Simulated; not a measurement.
# S2F2, HSE06: a self-consistent calculation at fixed positions

Program: an electronic-structure code (development build), plane waves with its own PAW datasets. The cell is a known structure type with other elements put in, at an estimated volume. It was generated, and needn't be a real material.

## Input

Lengths are in Å, energies in eV and positions fractional. Keys for the starting density, mixing and convergence are left out.

```yaml
crystal:
  lattice:
    - [-1.836228, 3.193643, 2.731825]
    - [3.672456, 0.0, 0.0]
    - [1.836228, 3.193643, -2.731825]
  atoms:
    - { symbol: S, position: [0.25, 0.0, 0.25] }
    - { symbol: S, position: [0.75, 0.0, 0.75] }
    - { symbol: F, position: [0.38, 0.38, 0.62] }
    - { symbol: F, position: [0.62, 0.62, 0.38] }
kpoints:
  mp_grid: { grid: [3, 4, 3], shift: [0, 0, 0] }
magnetization:
  spin_polarized: false
scf:
  occupations: { method: fermi_dirac }
hamiltonian:
  pseudopotentials: { kind: paw }
  xc: hse06
basis:
  ecutwfc: 420
```

## Result

The hybrid ran on the mesh above. Its free energy and density were then corrected to a 4×6×4 mesh, by adding the change that a PBE run showed between the two meshes.

- Free energy: -3407.3045 eV per cell, -851.8261 eV per atom (its zero depends on the PAW datasets)
- Valence electrons: 26
- k-points at the start of the run: 14
- Spin: not polarised

Electrons near each atom are the smooth valence density's integral over a sphere (radii in Å: S 1.32, F 0.96). The spheres may overlap, only waves up to 11 Å⁻¹ are summed, and the values aren't ionic charges.

| Atom | Electrons |
|---|---|
| S 1 | 4.75 |
| S 2 | 4.75 |
| F 3 | 6.89 |
| F 4 | 6.89 |

Long-wave Fourier components of the smooth valence density, as its integral over the cell times exp(-iG·r), in electrons:

| h k l | d, Å | Re | Im |
|---|---|---|---|
| 0 0 1 | 4.152 | -8.65 | 0.00 |
| 1 0 0 | 4.152 | -8.65 | 0.00 |
| 1 0 1 | 3.194 | 5.25 | 0.00 |
| 0 1 1 | 3.184 | 10.7 | 0.00 |
| 1 -1 0 | 3.184 | 10.7 | 0.00 |
| 0 1 0 | 3.048 | -2.71 | 0.00 |
| 1 -1 -1 | 3.048 | -2.73 | 0.00 |
| 1 0 -1 | 2.732 | 4.57 | 0.00 |
| 1 1 1 | 2.205 | -8.43 | 0.00 |
| 2 -1 0 | 2.205 | -8.41 | 0.00 |
| 0 1 2 | 2.205 | -8.41 | 0.00 |
| 1 -1 1 | 2.205 | -8.43 | 0.00 |
| 0 0 2 | 2.076 | -1.43 | 0.00 |
| 2 0 0 | 2.076 | -1.43 | 0.00 |

This state isn't known to be the ground state.
